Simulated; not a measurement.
# SrIn2As2, r2SCAN: a self-consistent calculation at fixed positions

Program: an electronic-structure code (development build), plane waves with its own PAW datasets. The cell is a known structure type with other elements put in, at an estimated volume. It was generated, and needn't be a real material.

## Input

Lengths are in Å, energies in eV and positions fractional. Keys for the starting density, mixing and convergence are left out.

```yaml
crystal:
  lattice:
    - [2.121683, 3.674861, 0.0]
    - [-2.121683, 3.674861, 0.0]
    - [0.0, -2.449908, 8.992089]
  atoms:
    - { symbol: Sr, position: [0.0, 0.0, 0.0] }
    - { symbol: In, position: [0.2086, 0.2086, 0.6258] }
    - { symbol: In, position: [0.7914, 0.7914, 0.3742] }
    - { symbol: As, position: [0.40736, 0.40736, 0.22208] }
    - { symbol: As, position: [0.59264, 0.59264, 0.77792] }
kpoints:
  mp_grid: { grid: [5, 5, 2], shift: [0.5, 0.5, 0.5] }
magnetization:
  spin_polarized: false
scf:
  occupations: { method: fermi_dirac }
  lower_state_search: "off"
hamiltonian:
  pseudopotentials: { kind: paw }
  xc: r2scan
basis:
  ecutwfc: 500
```

## Result

- Free energy: -24511.1126 eV per cell, -4902.2225 eV per atom (its zero depends on the PAW datasets)
- Energy extrapolated to zero smearing: -24511.0902 eV per cell
- Valence electrons: 66
- k-points at the start of the run: 15
- Spin: not polarised

Electrons near each atom are the smooth valence density's integral over a sphere (radii in Å: Sr 1.40, In 1.40, As 1.40). The spheres may overlap, only waves up to 11 Å⁻¹ are summed, and the values aren't ionic charges.

| Atom | Electrons |
|---|---|
| Sr 1 | 8.03 |
| In 2 | 11.32 |
| In 3 | 11.32 |
| As 4 | 14.09 |
| As 5 | 14.09 |

Long-wave Fourier components of the smooth valence density, as the integral over the cell of the density times exp(-iG·r), in electrons:

| h k l | d, Å | Re | Im |
|---|---|---|---|
| 0 0 1 | 8.992 | -3.09 | 0.00 |
| 0 0 2 | 4.496 | -16.8 | 0.00 |
| 0 1 0 | 3.641 | -8.85 | 0.00 |
| 1 0 0 | 3.641 | -8.85 | 0.00 |
| 1 1 -1 | 3.641 | -8.82 | 0.00 |
| 0 1 -1 | 3.546 | -0.54 | 0.00 |
| 1 0 -1 | 3.546 | -0.54 | 0.00 |
| 1 1 0 | 3.546 | -0.55 | 0.00 |
| 0 1 1 | 3.227 | -1.50 | 0.00 |
| 1 0 1 | 3.227 | -1.50 | 0.00 |
| 1 1 -2 | 3.227 | -1.50 | 0.00 |
| 0 1 -2 | 3.037 | 39.2 | 0.00 |
| 1 0 -2 | 3.037 | 39.2 | 0.00 |
| 1 1 1 | 3.037 | 39.2 | 0.00 |

This state isn't known to be the ground state.
